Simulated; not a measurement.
# O3VCu, HSE06: a self-consistent calculation at fixed positions

Program: an electronic-structure code (development build), plane waves with its own PAW datasets. The cell matches entry 1526340 of the Crystallography Open Database, at 1.001 times its volume per atom.

## Input

Lengths are in Å, energies in eV and positions fractional. Keys for the starting density, mixing and convergence are left out.

```yaml
crystal:
  lattice:
    - [4.966247, 0.0, 0.0]
    - [2.374928, 4.85427, 0.0]
    - [-2.407059, 1.147071, 4.131281]
  atoms:
    - { symbol: O, position: [0.3546, 0.2248, 0.9717] }
    - { symbol: V, position: [0.2087, 0.9368, 0.852] }
    - { symbol: O, position: [0.0112, 0.7636, 0.5628] }
    - { symbol: O, position: [0.2734, 0.7679, 0.2073] }
    - { symbol: Cu, position: [0.2214, 0.429, 0.3612] }
kpoints:
  mp_grid: { grid: [3, 2, 3], shift: [0, 0, 0] }
magnetization:
  spin_polarized: false
scf:
  occupations: { method: fermi_dirac, width: 0.1204 }
hamiltonian:
  pseudopotentials: { kind: paw }
  xc: hse06
basis:
  ecutwfc: 420
```

## Result

The hybrid ran on the mesh above. Its free energy and density were then corrected to a 5×4×4 mesh, by adding the change that a PBE run showed between the two meshes.

- Free energy: -11231.3669 eV per cell, -2246.2734 eV per atom (its zero depends on the PAW datasets)
- Valence electrons: 50
- k-points at the start of the run: 10
- Spin: not polarised

Electrons near each atom are the smooth valence density's integral over a sphere (radii in Å: O 0.95, V 1.40, Cu 1.40). The spheres may overlap, only waves up to 11 Å⁻¹ are summed, and the values aren't ionic charges.

| Atom | Electrons |
|---|---|
| O 1 | 5.46 |
| V 2 | 12.67 |
| O 3 | 5.55 |
| O 4 | 5.55 |
| Cu 5 | 18.01 |

Long-wave Fourier components of the smooth valence density, as the integral over the cell of the density times exp(-iG·r), in electrons:

| h k l | d, Å | Re | Im |
|---|---|---|---|
| 0 1 0 | 4.677 | -3.75 | 2.17 |
| 0 0 1 | 4.131 | -2.92 | -6.88 |
| 1 0 -1 | 4.092 | 0.26 | -2.53 |
| 1 1 0 | 4.091 | -2.44 | 12.0 |
| 1 0 0 | 3.748 | 6.46 | -34.0 |
| 1 1 -1 | 3.627 | -6.35 | -21.2 |
| 0 1 1 | 3.613 | 10.3 | 15.3 |
| 0 1 -1 | 2.752 | 16.7 | -16.3 |
| 1 -1 -1 | 2.723 | -20.2 | -13.3 |
| 1 2 0 | 2.675 | 17.4 | -1.47 |
| 1 1 1 | 2.495 | 14.7 | -6.77 |
| 2 1 -1 | 2.482 | -13.3 | -4.32 |
| 1 0 -2 | 2.458 | -18.2 | 3.51 |
| 1 -1 0 | 2.397 | 1.35 | -0.68 |

This state isn't known to be the ground state.
